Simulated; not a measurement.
# Bi4Th2, a composed functional: a self-consistent calculation at fixed positions

Program: an electronic-structure code (development build), plane waves with its own PAW datasets. The cell matches entry 9008341 of the Crystallography Open Database, at 0.975 times its volume per atom.

## Input

Lengths are in Å, energies in eV and positions fractional. Keys for the starting density, mixing and convergence are left out.

```yaml
crystal:
  lattice:
    - [4.45471806, 0.0, 0.0]
    - [0.0, 4.45471806, 0.0]
    - [0.0, 0.0, 9.22083004]
  atoms:
    - { symbol: Bi, position: [0.0, 0.0, 0.0] }
    - { symbol: Bi, position: [0.5, 0.5, 0.0] }
    - { symbol: Bi, position: [0.5, 0.0, 0.63] }
    - { symbol: Bi, position: [0.0, 0.5, 0.37] }
    - { symbol: Th, position: [0.5, 0.0, 0.28] }
    - { symbol: Th, position: [0.0, 0.5, 0.72] }
kpoints:
  mp_grid: { grid: [4, 4, 2], shift: [0.5, 0.5, 0.0] }
magnetization:
  spin_polarized: false
scf:
  occupations: { method: methfessel_paxton, width: 0.0528 }
  lower_state_search: "off"
hamiltonian:
  pseudopotentials: { kind: paw }
  xc: { exchange: r2scan, correlation: pbe }
basis:
  ecutwfc: 500
```

## Result

- Free energy: -76125.6013 eV per cell, -12687.6002 eV per atom (its zero depends on the PAW datasets)
- Energy extrapolated to zero smearing: -76125.6004 eV per cell
- Valence electrons: 84
- k-points at the start of the run: 6
- Spin: not polarised

Electrons near each atom are the smooth valence density's integral over a sphere (radii in Å: Bi 1.40, Th 1.40). The spheres may overlap, only waves up to 11 Å⁻¹ are summed, and the values aren't ionic charges.

| Atom | Electrons |
|---|---|
| Bi 1 | 12.96 |
| Bi 2 | 12.96 |
| Bi 3 | 13.08 |
| Bi 4 | 13.08 |
| Th 5 | 8.49 |
| Th 6 | 8.49 |

Long-wave Fourier components of the smooth valence density, as its integral over the cell times exp(-iG·r), in electrons:

| h k l | d, Å | Re | Im |
|---|---|---|---|
| 0 0 1 | 9.221 | 4.74 | 0.00 |
| 0 0 2 | 4.610 | 7.69 | 0.00 |
| 0 1 1 | 4.011 | 0.00 | 3.24 |
| 0 1 -1 | 4.011 | 0.00 | -3.24 |
| 1 0 1 | 4.011 | 0.00 | -3.24 |
| 1 0 -1 | 4.011 | 0.00 | 3.24 |
| 0 1 2 | 3.204 | 0.00 | -13.9 |
| 0 1 -2 | 3.204 | 0.00 | 13.9 |
| 1 0 2 | 3.204 | 0.00 | 13.9 |
| 1 0 -2 | 3.204 | 0.00 | -13.9 |
| 1 1 0 | 3.150 | -8.21 | 0.00 |
| 1 -1 0 | 3.150 | -8.21 | 0.00 |
| 0 0 3 | 3.074 | 32.8 | 0.00 |
| 1 1 1 | 2.981 | 27.9 | 0.00 |

This state isn't known to be the ground state.
